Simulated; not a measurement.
# BaSnAgSe4, PBE: a self-consistent calculation at fixed positions

Program: an electronic-structure code (development build), plane waves with its own PAW datasets. The cell is a crystal's, with a point defect. It was generated, and needn't be a real material.

## Input

Lengths are in Å, energies in eV and positions fractional. Keys for the starting density, mixing and convergence are left out.

```yaml
crystal:
  lattice:
    - [-3.568879, 3.732832, 4.142265]
    - [3.56681, -3.752146, 4.157871]
    - [3.563307, 3.746859, -4.159637]
  atoms:
    - { symbol: Ba, position: [0.017927, 0.005518, 0.016987] }
    - { symbol: Sn, position: [0.505042, 0.501908, 0.995925] }
    - { symbol: Ag, position: [0.672287, 0.191564, 0.49094] }
    - { symbol: Se, position: [0.546518, 0.547097, 0.421207] }
    - { symbol: Se, position: [0.14508, 0.129544, 0.602086] }
    - { symbol: Se, position: [0.485052, 0.879391, 0.997622] }
    - { symbol: Se, position: [0.874741, 0.488788, 0.004236] }
kpoints:
  mp_grid: { grid: [3, 4, 4], shift: [0.5, 0.0, 0.5] }
magnetization:
  spin_polarized: false
scf:
  occupations: { method: fermi_dirac }
  lower_state_search: "off"
hamiltonian:
  pseudopotentials: { kind: paw }
  xc: pbe
basis:
  ecutwfc: 420
```

## Result

- Free energy: -41445.7418 eV per cell, -5920.8203 eV per atom (its zero depends on the PAW datasets)
- Energy extrapolated to zero smearing: -41445.6886 eV per cell
- Valence electrons: 107
- k-points at the start of the run: 24
- Spin: not polarised

Electrons near each atom are the smooth valence density's integral over a sphere (radii in Å: Ba 1.40, Sn 1.40, Ag 1.40, Se 1.40). The spheres may overlap, only waves up to 11 Å⁻¹ are summed, and the values aren't ionic charges.

| Atom | Electrons |
|---|---|
| Ba 1 | 7.32 |
| Sn 2 | 12.39 |
| Ag 3 | 17.92 |
| Se 4 | 14.92 |
| Se 5 | 14.98 |
| Se 6 | 15.01 |
| Se 7 | 15.03 |

Long-wave Fourier components of the smooth valence density, as its integral over the cell times exp(-iG·r), in electrons:

| h k l | d, Å | Re | Im |
|---|---|---|---|
| 0 1 -1 | 5.569 | -17.3 | 17.3 |
| 1 0 0 | 5.544 | -21.4 | 15.8 |
| 1 0 -1 | 5.410 | -5.71 | -11.5 |
| 0 1 0 | 5.407 | -6.31 | -12.9 |
| 1 -1 0 | 5.165 | 7.79 | -4.58 |
| 0 0 1 | 5.157 | 5.72 | 0.22 |
| 1 1 -1 | 4.150 | -24.0 | -8.46 |
| 1 -1 1 | 3.740 | -10.9 | 3.74 |
| 1 -1 -1 | 3.565 | -11.5 | -0.53 |
| 0 2 -1 | 3.240 | 23.3 | 41.0 |
| 1 1 -2 | 3.239 | 17.7 | -25.3 |
| 2 0 -1 | 3.231 | 21.6 | 43.3 |
| 1 1 0 | 3.228 | 13.8 | -25.7 |
| 1 -2 1 | 3.082 | 1.63 | 36.4 |

This state isn't known to be the ground state.
